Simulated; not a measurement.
# Tl4Sn4, r2SCAN with spin-orbit coupling: a self-consistent calculation at fixed positions

Program: an electronic-structure code (development build), plane waves with its own PAW datasets. The cell is strained, with displaced atoms. It was generated, and needn't be a real material.

## Input

Lengths are in Å, energies in eV and positions fractional. Keys for the starting density, mixing and convergence are left out.

```yaml
crystal:
  lattice:
    - [4.986511, 0.004396, 0.042131]
    - [0.004396, 5.345837, 0.081529]
    - [0.072115, 0.139549, 8.70109]
  atoms:
    - { symbol: Tl, position: [0.510324, 0.583837, 0.019209] }
    - { symbol: Tl, position: [0.477547, 0.567924, 0.525789] }
    - { symbol: Sn, position: [0.059739, 0.500774, 0.23997] }
    - { symbol: Sn, position: [0.943567, 0.477414, 0.769445] }
    - { symbol: Sn, position: [0.482427, 0.00584, 0.289755] }
    - { symbol: Sn, position: [0.489131, 0.016518, 0.754447] }
    - { symbol: Tl, position: [0.038951, 0.020219, 0.999567] }
    - { symbol: Tl, position: [0.010768, 0.030845, 0.475498] }
kpoints:
  mp_grid: { grid: [4, 4, 2], shift: [0.0, 0.0, 0.0] }
magnetization:
  noncollinear: true
  spin_orbit: true
scf:
  occupations: { method: cold, width: 0.0223 }
hamiltonian:
  pseudopotentials: { kind: paw_fr }
  xc: r2scan
basis:
  ecutwfc: 500
```

## Result

- Free energy: -69814.5080 eV per cell, -8726.8135 eV per atom (its zero depends on the PAW datasets)
- Energy extrapolated to zero smearing: -69814.5078 eV per cell
- Valence electrons: 108
- k-points at the start of the run: 20
- Spin: spinor wavefunctions, with every site's spin moment under 0.01 μB

Electrons near each atom are the smooth valence density's integral over a sphere (radii in Å: Tl 1.40, Sn 1.40). The spheres may overlap, only waves up to 11 Å⁻¹ are summed, and the values aren't ionic charges.

| Atom | Electrons |
|---|---|
| Tl 1 | 11.31 |
| Tl 2 | 11.30 |
| Sn 3 | 12.11 |
| Sn 4 | 12.08 |
| Sn 5 | 12.15 |
| Sn 6 | 12.10 |
| Tl 7 | 11.30 |
| Tl 8 | 11.33 |

Long-wave Fourier components of the smooth valence density, as its integral over the cell times exp(-iG·r), in electrons:

| h k l | d, Å | Re | Im |
|---|---|---|---|
| 0 0 1 | 8.697 | -0.23 | -0.98 |
| 0 1 0 | 5.344 | 2.13 | 3.03 |
| 1 0 0 | 4.986 | -1.58 | -6.07 |
| 0 1 1 | 4.618 | -1.79 | -0.02 |
| 0 1 -1 | 4.491 | -5.63 | 2.75 |
| 1 0 1 | 4.357 | -3.81 | -1.39 |
| 0 0 2 | 4.348 | -3.84 | 4.46 |
| 1 0 -1 | 4.295 | 11.4 | 2.82 |
| 1 1 0 | 3.648 | -5.20 | -13.5 |
| 1 -1 0 | 3.643 | -5.68 | 6.65 |
| 0 1 2 | 3.426 | 5.48 | 17.0 |
| 1 1 1 | 3.405 | 5.48 | -3.64 |
| 1 -1 -1 | 3.371 | -4.34 | -0.80 |
| 1 -1 1 | 3.349 | 6.12 | -3.82 |

This state isn't known to be the ground state.
